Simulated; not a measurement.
# Nd6Tl2, PBE +U: a self-consistent calculation at fixed positions

Program: an electronic-structure code (development build), plane waves with its own PAW datasets. The cell matches entry 1523454 of the Crystallography Open Database, at 0.985 times its volume per atom.

## Input

Lengths are in Å, energies in eV and positions fractional. Keys for the starting density, mixing and convergence are left out.

```yaml
crystal:
  lattice:
    - [4.89692071, 4.89692071, 0.0]
    - [0.0, 4.89692071, 4.89692071]
    - [4.89692071, 0.0, 4.89692071]
  atoms:
    - { symbol: Nd, position: [0.0, 0.5, 0.0], spin: 3.0 }
    - { symbol: Nd, position: [0.5, 0.0, 0.5], spin: 3.0 }
    - { symbol: Nd, position: [0.0, 0.0, 0.5], spin: 3.0 }
    - { symbol: Nd, position: [0.5, 0.5, 0.0], spin: 3.0 }
    - { symbol: Nd, position: [0.0, 0.5, 0.5], spin: 3.0 }
    - { symbol: Nd, position: [0.5, 0.0, 0.0], spin: 3.0 }
    - { symbol: Tl, position: [0.0, 0.0, 0.0] }
    - { symbol: Tl, position: [0.5, 0.5, 0.5] }
kpoints:
  mp_grid: { grid: [3, 3, 3], shift: [0.0, 0.0, 0.0] }
magnetization:
  spin_polarized: true
scf:
  occupations: { method: fermi_dirac }
hamiltonian:
  pseudopotentials: { kind: paw }
  xc: pbe
  hubbard:
    projectors: all-electron-ortho-atomic
    sites: [{ species: Nd, l: f, u_eff: 3.37 }]
basis:
  ecutwfc: 420
```

## Result

- Free energy: -66872.5412 eV per cell, -8359.0677 eV per atom (its zero depends on the PAW datasets)
- Energy extrapolated to zero smearing: -66872.3873 eV per cell
- Valence electrons: 110
- k-points at the start of the run: 14 (the crystal's symmetry wasn't imposed)
- Spin: collinear
- Total spin moment of the cell: about 21.8 μB

Electrons near each atom are the smooth valence density's integral over a sphere (radii in Å: Nd 1.40, Tl 1.40). The spheres may overlap, only waves up to 11 Å⁻¹ are summed, and the values aren't ionic charges. The spin moments are the program's own, from other spheres that don't overlap.

| Atom | Electrons | Spin moment, μB |
|---|---|---|
| Nd 1 | 11.59 | 3.43 |
| Nd 2 | 11.59 | 3.43 |
| Nd 3 | 11.59 | 3.43 |
| Nd 4 | 11.59 | 3.43 |
| Nd 5 | 11.59 | 3.43 |
| Nd 6 | 11.59 | 3.43 |
| Tl 7 | 11.42 | -0.04 |
| Tl 8 | 11.42 | -0.04 |

Long-wave Fourier components of the smooth valence density, as its integral over the cell times exp(-iG·r), in electrons:

| h k l | d, Å | Re | Im |
|---|---|---|---|
| 0 1 1 | 4.897 | -0.10 | 0.00 |
| 1 0 1 | 4.897 | -0.10 | 0.00 |
| 1 1 0 | 4.897 | -0.10 | 0.00 |
| 1 2 1 | 3.463 | 0.78 | 0.00 |
| 2 1 1 | 3.463 | 0.78 | 0.00 |
| 0 1 -1 | 3.463 | 0.78 | 0.00 |
| 1 0 -1 | 3.463 | 0.78 | 0.00 |
| 1 1 2 | 3.463 | 0.78 | 0.00 |
| 1 -1 0 | 3.463 | 0.78 | 0.00 |
| 0 0 2 | 2.827 | 48.8 | 0.00 |
| 0 2 0 | 2.827 | 48.8 | 0.00 |
| 2 0 0 | 2.827 | 48.8 | 0.00 |
| 2 2 2 | 2.827 | 48.8 | 0.00 |
| 0 2 2 | 2.449 | 39.5 | 0.00 |

This state isn't known to be the ground state. An open f shell has many self-consistent states, and a run often ends in a higher one.
